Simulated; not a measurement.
# Ge2Au2Y2, PBE: a self-consistent calculation at fixed positions

Program: an electronic-structure code (development build), plane waves with its own PAW datasets. The cell is a crystal's, with a point defect. It was generated, and needn't be a real material.

## Input

Lengths are in Å, energies in eV and positions fractional. Keys for the starting density, mixing and convergence are left out.

```yaml
crystal:
  lattice:
    - [4.426991, -0.029863, -0.024375]
    - [-2.239357, 3.741914, 0.079223]
    - [-0.042895, 0.136219, 7.560637]
  atoms:
    - { symbol: Ge, position: [0.30113, 0.648187, 0.804347] }
    - { symbol: Ge, position: [0.615456, 0.365954, 0.270697] }
    - { symbol: Au, position: [0.917914, 0.92155, 0.979945] }
    - { symbol: "Y", position: [0.010638, 0.026106, 0.508879] }
    - { symbol: Au, position: [0.347076, 0.648565, 0.240117] }
    - { symbol: "Y", position: [0.666404, 0.306768, 0.73727] }
kpoints:
  mp_grid: { grid: [5, 5, 3], shift: [0.0, 0.0, 0.5] }
magnetization:
  spin_polarized: false
scf:
  occupations: { method: fermi_dirac }
  lower_state_search: "off"
hamiltonian:
  pseudopotentials: { kind: paw }
  xc: pbe
basis:
  ecutwfc: 420
```

## Result

- Free energy: -42584.9968 eV per cell, -7097.4995 eV per atom (its zero depends on the PAW datasets)
- Energy extrapolated to zero smearing: -42584.9487 eV per cell
- Valence electrons: 88
- k-points at the start of the run: 38
- Spin: not polarised

Electrons near each atom are the smooth valence density's integral over a sphere (radii in Å: Ge 1.40, Au 1.40, Y 1.40). The spheres may overlap, only waves up to 11 Å⁻¹ are summed, and the values aren't ionic charges.

| Atom | Electrons |
|---|---|
| Ge 1 | 13.30 |
| Ge 2 | 13.43 |
| Au 3 | 17.80 |
| Y 4 | 8.96 |
| Au 5 | 18.13 |
| Y 6 | 9.35 |

Long-wave Fourier components of the smooth valence density, as the integral over the cell of the density times exp(-iG·r), in electrons:

| h k l | d, Å | Re | Im |
|---|---|---|---|
| 0 0 1 | 7.557 | 10.8 | -5.83 |
| 1 -1 0 | 3.828 | 5.58 | 7.11 |
| 1 0 0 | 3.783 | -4.21 | -2.36 |
| 0 0 2 | 3.778 | -19.3 | 9.73 |
| 0 1 0 | 3.725 | -5.64 | 11.0 |
| 1 -1 -1 | 3.454 | 6.41 | 8.58 |
| 1 0 1 | 3.395 | 4.52 | 12.3 |
| 0 1 1 | 3.390 | 3.71 | 20.2 |
| 1 -1 1 | 3.377 | 3.51 | 1.59 |
| 1 0 -1 | 3.371 | 5.41 | -9.18 |
| 0 1 -1 | 3.295 | 4.41 | 3.47 |
| 1 -1 -2 | 2.727 | 27.0 | -2.61 |
| 0 1 2 | 2.701 | 27.5 | -1.24 |
| 1 0 2 | 2.686 | 32.4 | 9.63 |

This state isn't known to be the ground state.
